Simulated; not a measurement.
# Pd2P2O8, a composed functional: a self-consistent calculation at fixed positions

Program: an electronic-structure code (development build), plane waves with its own PAW datasets. The cell is a known structure type with other elements put in, at an estimated volume. It was generated, and needn't be a real material.

## Input

Lengths are in Å, energies in eV and positions fractional. Keys for the starting density, mixing and convergence are left out.

```yaml
crystal:
  lattice:
    - [5.05185341, 0.0, 0.0]
    - [-2.49470044, 4.38696775, 0.0]
    - [0.0, 0.0, 8.25490652]
  atoms:
    - { symbol: Pd, position: [0.3539, 0.6361, 0.0625] }
    - { symbol: Pd, position: [0.6461, 0.3639, 0.5625] }
    - { symbol: P, position: [0.3137, 0.6982, 0.4371] }
    - { symbol: P, position: [0.6863, 0.3018, 0.9371] }
    - { symbol: O, position: [0.3346, 0.6673, 0.2621] }
    - { symbol: O, position: [0.6654, 0.3327, 0.7621] }
    - { symbol: O, position: [0.545, 0.978, 0.9774] }
    - { symbol: O, position: [0.455, 0.022, 0.4774] }
    - { symbol: O, position: [0.007, 0.451, 0.9837] }
    - { symbol: O, position: [0.993, 0.549, 0.4837] }
    - { symbol: O, position: [0.535, 0.441, 0.0247] }
    - { symbol: O, position: [0.465, 0.559, 0.5247] }
kpoints:
  mp_grid: { grid: [4, 4, 2], shift: [0.5, 0.0, 0.0] }
magnetization:
  spin_polarized: false
scf:
  occupations: { method: fermi_dirac }
  lower_state_search: "off"
hamiltonian:
  pseudopotentials: { kind: paw }
  xc:
    exchange: { pbe: { weight: 1.0, kappa: 0.838, mu: 0.1916 } }
    correlation: pbe
basis:
  ecutwfc: 420
```

## Result

- Free energy: -19904.9214 eV per cell, -1658.7434 eV per atom (its zero depends on the PAW datasets)
- Energy extrapolated to zero smearing: -19904.7635 eV per cell
- Valence electrons: 94
- k-points at the start of the run: 16
- Spin: not polarised

Electrons near each atom are the smooth valence density's integral over a sphere (radii in Å: Pd 1.40, P 1.39, O 0.95). The spheres may overlap, only waves up to 11 Å⁻¹ are summed, and the values aren't ionic charges.

| Atom | Electrons |
|---|---|
| Pd 1 | 20.47 |
| Pd 2 | 20.47 |
| P 3 | 11.56 |
| P 4 | 11.56 |
| O 5 | 6.24 |
| O 6 | 6.24 |
| O 7 | 6.24 |
| O 8 | 6.24 |
| O 9 | 6.25 |
| O 10 | 6.25 |
| O 11 | 6.24 |
| O 12 | 6.24 |

Long-wave Fourier components of the smooth valence density, as its integral over the cell times exp(-iG·r), in electrons:

| h k l | d, Å | Re | Im |
|---|---|---|---|
| 1 0 0 | 4.391 | -34.8 | 0.00 |
| 0 1 0 | 4.387 | -35.2 | 0.00 |
| 1 -1 0 | 4.364 | -25.9 | 0.00 |
| 0 0 2 | 4.128 | 43.0 | -12.3 |
| 1 0 1 | 3.877 | -18.7 | -10.3 |
| 1 0 -1 | 3.877 | 18.7 | -10.3 |
| 0 1 1 | 3.874 | 17.9 | 8.42 |
| 0 1 -1 | 3.874 | -17.9 | 8.42 |
| 1 -1 1 | 3.858 | 18.2 | 22.6 |
| 1 -1 -1 | 3.858 | -18.2 | 22.6 |
| 1 0 2 | 3.008 | -14.0 | 10.4 |
| 1 0 -2 | 3.008 | -14.0 | -10.4 |
| 0 1 2 | 3.006 | -14.7 | 12.5 |
| 0 1 -2 | 3.006 | -14.7 | -12.5 |

This state isn't known to be the ground state.
